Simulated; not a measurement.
# F6Al2Ge4, a composed functional: a self-consistent calculation at fixed positions

Program: an electronic-structure code (development build), plane waves with its own PAW datasets. The cell is a known structure type with other elements put in, then strained and with its atoms displaced. It was generated, and needn't be a real material.

## Input

Lengths are in Å, energies in eV and positions fractional. Keys for the starting density, mixing and convergence are left out.

```yaml
crystal:
  lattice:
    - [0.017636, 3.750265, -0.011593]
    - [5.893556, -1.847894, -0.039657]
    - [0.062885, 0.024773, -8.047171]
  atoms:
    - { symbol: F, position: [0.17935, 0.379164, 0.459778] }
    - { symbol: F, position: [0.815066, 0.575376, 0.966486] }
    - { symbol: F, position: [0.239758, 0.411904, 0.033682] }
    - { symbol: F, position: [0.779465, 0.566758, 0.543686] }
    - { symbol: Al, position: [0.036813, 0.044087, 0.768693] }
    - { symbol: Al, position: [0.962069, 0.95197, 0.251841] }
    - { symbol: F, position: [0.247665, 0.541287, 0.760607] }
    - { symbol: F, position: [0.726287, 0.410703, 0.238434] }
    - { symbol: Ge, position: [0.377917, 0.739489, 0.560216] }
    - { symbol: Ge, position: [0.6345, 0.268212, 0.060466] }
    - { symbol: Ge, position: [0.369416, 0.730347, 0.938826] }
    - { symbol: Ge, position: [0.664371, 0.290568, 0.428037] }
kpoints:
  mp_grid: { grid: [5, 3, 3], shift: [0.5, 0.5, 0.0] }
magnetization:
  spin_polarized: false
scf:
  occupations: { method: fermi_dirac }
  lower_state_search: "off"
hamiltonian:
  pseudopotentials: { kind: paw }
  xc: { exchange: { pbe: 0.74, rpw86: 0.26 }, correlation: pbe }
basis:
  ecutwfc: 420
```

## Result

- Free energy: -23146.1935 eV per cell, -1928.8495 eV per atom (its zero depends on the PAW datasets)
- Energy extrapolated to zero smearing: -23146.1349 eV per cell
- Valence electrons: 104
- k-points at the start of the run: 23
- Spin: not polarised

Electrons near each atom are the smooth valence density's integral over a sphere (radii in Å: F 0.96, Al 1.40, Ge 1.40). The spheres may overlap, only waves up to 11 Å⁻¹ are summed, and the values aren't ionic charges.

| Atom | Electrons |
|---|---|
| F 1 | 6.80 |
| F 2 | 6.80 |
| F 3 | 6.81 |
| F 4 | 6.79 |
| Al 5 | 1.70 |
| Al 6 | 1.71 |
| F 7 | 6.78 |
| F 8 | 7.00 |
| Ge 9 | 12.78 |
| Ge 10 | 13.90 |
| Ge 11 | 13.23 |
| Ge 12 | 14.18 |

Long-wave Fourier components of the smooth valence density, as its integral over the cell times exp(-iG·r), in electrons:

| h k l | d, Å | Re | Im |
|---|---|---|---|
| 0 0 1 | 8.046 | 1.72 | -0.63 |
| 0 1 0 | 5.902 | -36.7 | -3.60 |
| 0 1 1 | 4.794 | -25.6 | 0.00 |
| 0 1 -1 | 4.724 | 24.3 | 0.75 |
| 0 0 2 | 4.023 | 38.0 | 1.16 |
| 1 0 0 | 3.584 | -20.1 | 1.76 |
| 1 -1 0 | 3.564 | -23.9 | 0.33 |
| 0 1 2 | 3.348 | -10.9 | 0.01 |
| 0 1 -2 | 3.300 | -12.6 | 1.68 |
| 1 0 1 | 3.287 | 16.2 | -1.45 |
| 1 0 -1 | 3.261 | -20.0 | -2.39 |
| 1 -1 1 | 3.260 | -17.0 | -0.13 |
| 1 -1 -1 | 3.258 | 16.9 | -1.91 |
| 0 2 0 | 2.951 | -18.9 | 7.15 |

This state isn't known to be the ground state.
